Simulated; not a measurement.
# Sb6Pd2, PBE with spin-orbit coupling: a self-consistent calculation at fixed positions

Program: an electronic-structure code (development build), plane waves with its own PAW datasets. The cell is a known structure type with other elements put in, at an estimated volume. It was generated, and needn't be a real material.

## Input

Lengths are in Å, energies in eV and positions fractional. Keys for the starting density, mixing and convergence are left out.

```yaml
crystal:
  lattice:
    - [0.0, 6.03372035, 0.0]
    - [3.01686017, -3.01686017, 3.01686017]
    - [-6.03372035, 0.0, 6.03372035]
  atoms:
    - { symbol: Sb, position: [0.25, 0.5, 0.75] }
    - { symbol: Sb, position: [0.75, 0.5, 0.25] }
    - { symbol: Sb, position: [0.0, 0.0, 0.5] }
    - { symbol: Sb, position: [0.5, 0.0, 0.0] }
    - { symbol: Sb, position: [0.25, 0.5, 0.25] }
    - { symbol: Sb, position: [0.75, 0.5, 0.75] }
    - { symbol: Pd, position: [0.0, 0.0, 0.0], spin: 1, spin_axis: [-0.70711, 0.0, 0.70711] }
    - { symbol: Pd, position: [0.5, 0.0, 0.5], spin: 1, spin_axis: [-0.70711, 0.0, 0.70711] }
kpoints:
  mp_grid: { grid: [4, 4, 2], shift: [0.0, 0.0, 0.0] }
magnetization:
  noncollinear: true
  spin_orbit: true
scf:
  occupations: { method: fermi_dirac, width: 0.0271 }
hamiltonian:
  pseudopotentials: { kind: paw_fr }
  xc: pbe
basis:
  ecutwfc: 420
```

## Result

- Free energy: -52870.8788 eV per cell, -6608.8599 eV per atom (its zero depends on the PAW datasets)
- Energy extrapolated to zero smearing: -52870.8722 eV per cell
- Valence electrons: 126
- k-points at the start of the run: 14
- Spin: spinor wavefunctions, with every site's spin moment under 0.01 μB

Electrons near each atom are the smooth valence density's integral over a sphere (radii in Å: Sb 1.40, Pd 1.40). The spheres may overlap, only waves up to 11 Å⁻¹ are summed, and the values aren't ionic charges.

| Atom | Electrons |
|---|---|
| Sb 1 | 13.00 |
| Sb 2 | 13.00 |
| Sb 3 | 13.01 |
| Sb 4 | 13.01 |
| Sb 5 | 13.00 |
| Sb 6 | 13.00 |
| Pd 7 | 17.04 |
| Pd 8 | 17.04 |

Long-wave Fourier components of the smooth valence density, as its integral over the cell times exp(-iG·r), in electrons:

| h k l | d, Å | Re | Im |
|---|---|---|---|
| 0 0 2 | 4.266 | 6.48 | 0.00 |
| 1 0 1 | 4.266 | 6.42 | 0.00 |
| 1 0 -1 | 4.266 | 6.42 | 0.00 |
| 1 -1 1 | 4.266 | 6.42 | 0.00 |
| 1 -1 -1 | 4.266 | 6.42 | 0.00 |
| 0 1 0 | 4.266 | 6.47 | 0.00 |
| 2 -1 0 | 3.017 | 76.6 | 0.00 |
| 0 1 2 | 3.017 | 76.5 | 0.00 |
| 0 1 -2 | 3.017 | 76.5 | 0.00 |
| 2 -1 2 | 2.463 | 4.61 | 0.00 |
| 2 -1 -2 | 2.463 | 4.61 | 0.00 |
| 1 0 3 | 2.463 | 4.63 | 0.00 |
| 1 0 -3 | 2.463 | 4.63 | 0.00 |
| 1 -1 3 | 2.463 | 4.63 | 0.00 |

This state isn't known to be the ground state.
